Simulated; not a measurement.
# Ho4O6Pr2, PBE: a self-consistent calculation at fixed positions

Program: an electronic-structure code (development build), plane waves with its own PAW datasets. The cell is a known structure type with other elements put in, then strained and with its atoms displaced. It was generated, and needn't be a real material.

## Input

Lengths are in Å, energies in eV and positions fractional. Keys for the starting density, mixing and convergence are left out.

```yaml
crystal:
  lattice:
    - [3.233167, 5.503041, 0.027412]
    - [3.311651, -5.550048, 0.023758]
    - [2.459609, -0.02003, -6.022222]
  atoms:
    - { symbol: Ho, position: [0.752883, 0.297652, 0.711525] }
    - { symbol: Ho, position: [0.314091, 0.784897, 0.177974] }
    - { symbol: O, position: [0.513109, 0.021796, 0.53102] }
    - { symbol: O, position: [0.016908, 0.504592, 0.015128] }
    - { symbol: Pr, position: [0.147054, 0.937844, 0.713567] }
    - { symbol: Pr, position: [0.884419, 0.106226, 0.271423] }
    - { symbol: O, position: [0.861327, 0.669711, 0.510604] }
    - { symbol: O, position: [0.346014, 0.173427, 0.960308] }
    - { symbol: O, position: [0.176721, 0.336274, 0.429109] }
    - { symbol: O, position: [0.701175, 0.850008, 0.007068] }
    - { symbol: Ho, position: [0.416548, 0.591403, 0.734502] }
    - { symbol: Ho, position: [0.607277, 0.449108, 0.254517] }
kpoints:
  mp_grid: { grid: [4, 4, 3], shift: [0.5, 0.5, 0.5] }
magnetization:
  spin_polarized: false
scf:
  occupations: { method: fermi_dirac }
  lower_state_search: "off"
hamiltonian:
  pseudopotentials: { kind: paw }
  xc: pbe
basis:
  ecutwfc: 420
```

## Result

- Free energy: -62556.8233 eV per cell, -5213.0686 eV per atom (its zero depends on the PAW datasets)
- Energy extrapolated to zero smearing: -62555.1781 eV per cell
- Valence electrons: 146
- k-points at the start of the run: 24
- Spin: not polarised

Electrons near each atom are the smooth valence density's integral over a sphere (radii in Å: Ho 1.40, O 0.95, Pr 1.40). The spheres may overlap, only waves up to 11 Å⁻¹ are summed, and the values aren't ionic charges.

| Atom | Electrons |
|---|---|
| Ho 1 | 19.08 |
| Ho 2 | 19.00 |
| O 3 | 5.68 |
| O 4 | 5.57 |
| Pr 5 | 10.52 |
| Pr 6 | 10.50 |
| O 7 | 5.58 |
| O 8 | 5.55 |
| O 9 | 5.57 |
| O 10 | 5.55 |
| Ho 11 | 18.94 |
| Ho 12 | 18.96 |

Long-wave Fourier components of the smooth valence density, as its integral over the cell times exp(-iG·r), in electrons:

| h k l | d, Å | Re | Im |
|---|---|---|---|
| 0 0 1 | 6.041 | -1.88 | 0.70 |
| 1 -1 0 | 5.526 | -13.0 | -1.44 |
| 0 1 0 | 5.355 | -16.6 | 1.23 |
| 1 0 0 | 5.297 | -21.8 | 2.22 |
| 0 1 1 | 4.877 | 8.78 | 8.48 |
| 1 0 1 | 4.830 | -2.82 | -9.14 |
| 1 -1 -1 | 4.079 | -2.05 | 6.22 |
| 1 -1 1 | 4.076 | -5.74 | 0.49 |
| 0 1 -1 | 3.482 | -4.63 | 11.1 |
| 1 0 -1 | 3.467 | -0.97 | -8.95 |
| 1 1 1 | 3.240 | -6.44 | 1.68 |
| 1 -2 0 | 3.169 | 1.66 | 0.92 |
| 2 -1 0 | 3.133 | 6.66 | -0.77 |
| 0 1 2 | 3.100 | 31.5 | 1.27 |

This state isn't known to be the ground state.
